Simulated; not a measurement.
# Al2Ag3Sc2, RPBE with spin-orbit coupling: a self-consistent calculation at fixed positions

Program: an electronic-structure code (development build), plane waves with its own PAW datasets. The cell is a crystal's, with a point defect. It was generated, and needn't be a real material.

## Input

Lengths are in Å, energies in eV and positions fractional. Keys for the starting density, mixing and convergence are left out.

```yaml
crystal:
  lattice:
    - [-3.324071, 0.035853, 3.375712]
    - [3.290751, -0.013191, 3.342392]
    - [-0.049043, 6.667041, 0.022662]
  atoms:
    - { symbol: Al, position: [0.955977, 0.961099, 0.015971] }
    - { symbol: Al, position: [0.504113, 0.558263, 0.501765] }
    - { symbol: Ag, position: [0.971274, 0.506469, 0.207718] }
    - { symbol: Ag, position: [0.499015, 0.017049, 0.775678] }
    - { symbol: Ag, position: [0.039552, 0.485035, 0.768029] }
    - { symbol: Sc, position: [0.01917, 0.049377, 0.470907] }
    - { symbol: Sc, position: [0.462503, 0.467465, 0.025429] }
kpoints:
  mp_grid: { grid: [4, 4, 3], shift: [0.0, 0.5, 0.0] }
magnetization:
  noncollinear: true
  spin_orbit: true
scf:
  occupations: { method: gaussian, width: 0.0387 }
hamiltonian:
  pseudopotentials: { kind: paw_fr }
  xc: rpbe
basis:
  ecutwfc: 420
```

## Result

- Free energy: -28164.7552 eV per cell, -4023.5365 eV per atom (its zero depends on the PAW datasets)
- Energy extrapolated to zero smearing: -28164.7533 eV per cell
- Valence electrons: 85
- k-points at the start of the run: 24
- Spin: spinor wavefunctions, with every site's spin moment under 0.01 μB

Electrons near each atom are the smooth valence density's integral over a sphere (radii in Å: Al 1.40, Ag 1.40, Sc 1.40). The spheres may overlap, only waves up to 11 Å⁻¹ are summed, and the values aren't ionic charges.

| Atom | Electrons |
|---|---|
| Al 1 | 2.01 |
| Al 2 | 1.82 |
| Ag 3 | 18.29 |
| Ag 4 | 18.12 |
| Ag 5 | 18.13 |
| Sc 6 | 9.33 |
| Sc 7 | 9.54 |

Long-wave Fourier components of the smooth valence density, as its integral over the cell times exp(-iG·r), in electrons:

| h k l | d, Å | Re | Im |
|---|---|---|---|
| 0 0 1 | 6.666 | 9.34 | 14.2 |
| 1 0 0 | 4.737 | 15.2 | -3.69 |
| 0 1 0 | 4.690 | -16.0 | -5.90 |
| 1 0 1 | 3.889 | -3.58 | -15.0 |
| 0 1 -1 | 3.846 | -18.2 | -13.4 |
| 1 0 -1 | 3.834 | -15.2 | 14.2 |
| 0 1 1 | 3.825 | -12.5 | 14.1 |
| 1 1 0 | 3.359 | -26.7 | 1.77 |
| 0 0 2 | 3.333 | -23.5 | 0.62 |
| 1 -1 0 | 3.307 | -24.5 | 1.85 |
| 1 1 1 | 3.008 | -11.6 | -9.12 |
| 1 1 -1 | 2.992 | -1.78 | 20.3 |
| 1 -1 1 | 2.980 | -11.6 | -15.9 |
| 1 -1 -1 | 2.945 | -1.15 | 12.7 |

This state isn't known to be the ground state.
